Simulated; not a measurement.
# BaP2Zr2, a composed functional +U: a self-consistent calculation at fixed positions

Program: an electronic-structure code (development build), plane waves with its own PAW datasets. The cell is a known structure type with other elements put in, then strained and with its atoms displaced. It was generated, and needn't be a real material.

## Input

Lengths are in Å, energies in eV and positions fractional. Keys for the starting density, mixing and convergence are left out.

```yaml
crystal:
  lattice:
    - [-0.029507, 4.004282, 0.04829]
    - [4.075095, -0.029507, -0.007427]
    - [2.034809, 1.90927, -6.474771]
  atoms:
    - { symbol: Ba, position: [0.978134, 0.002886, 0.004964] }
    - { symbol: P, position: [0.357924, 0.389062, 0.276586] }
    - { symbol: P, position: [0.662996, 0.640427, 0.700199] }
    - { symbol: Zr, position: [0.740826, 0.246882, 0.485565] }
    - { symbol: Zr, position: [0.245762, 0.725131, 0.489025] }
kpoints:
  mp_grid: { grid: [5, 5, 3], shift: [0.5, 0.0, 0.5] }
magnetization:
  spin_polarized: false
scf:
  occupations: { method: cold, width: 0.0591 }
  lower_state_search: "off"
hamiltonian:
  pseudopotentials: { kind: paw }
  xc: { exchange: r2scan, correlation: pbesol }
  hubbard:
    projectors: all-electron-ortho-atomic
    sites: [{ species: Zr, l: d, u_eff: 5.4 }]
basis:
  ecutwfc: 500
```

## Result

- Free energy: -15893.7599 eV per cell, -3178.7520 eV per atom (its zero depends on the PAW datasets)
- Energy extrapolated to zero smearing: -15893.7592 eV per cell
- Valence electrons: 44
- k-points at the start of the run: 38
- Spin: not polarised

Electrons near each atom are the smooth valence density's integral over a sphere (radii in Å: Ba 1.40, P 1.39, Zr 1.40). The spheres may overlap, only waves up to 11 Å⁻¹ are summed, and the values aren't ionic charges.

| Atom | Electrons |
|---|---|
| Ba 1 | 7.42 |
| P 2 | 5.30 |
| P 3 | 5.18 |
| Zr 4 | 10.59 |
| Zr 5 | 10.65 |

Eigenvalues of the Hubbard occupation matrices (for one spin):

- Zr 4 4d: 0.16 0.27 0.34 0.35 0.53
- Zr 5 4d: 0.16 0.26 0.35 0.38 0.52

Long-wave Fourier components of the smooth valence density, as its integral over the cell times exp(-iG·r), in electrons:

| h k l | d, Å | Re | Im |
|---|---|---|---|
| 0 0 1 | 6.494 | -14.5 | -1.99 |
| 0 1 1 | 3.892 | 2.90 | -0.07 |
| 0 1 0 | 3.884 | -0.10 | 0.21 |
| 1 0 0 | 3.852 | 1.44 | 0.90 |
| 1 0 1 | 3.800 | 1.58 | 0.56 |
| 0 0 2 | 3.247 | 12.9 | 1.32 |
| 1 0 -1 | 2.975 | 6.78 | 0.06 |
| 0 1 2 | 2.972 | 6.26 | -0.20 |
| 0 1 -1 | 2.962 | 7.39 | -0.48 |
| 1 0 2 | 2.905 | 5.87 | 0.41 |
| 1 -1 0 | 2.877 | -4.51 | 1.11 |
| 1 1 1 | 2.835 | -4.16 | -2.35 |
| 1 -1 -1 | 2.650 | 11.5 | -0.73 |
| 1 1 0 | 2.612 | 11.9 | 1.73 |

A later search on this cell and these settings reached a state 5.5 meV per atom lower, so the state above isn't the ground state.
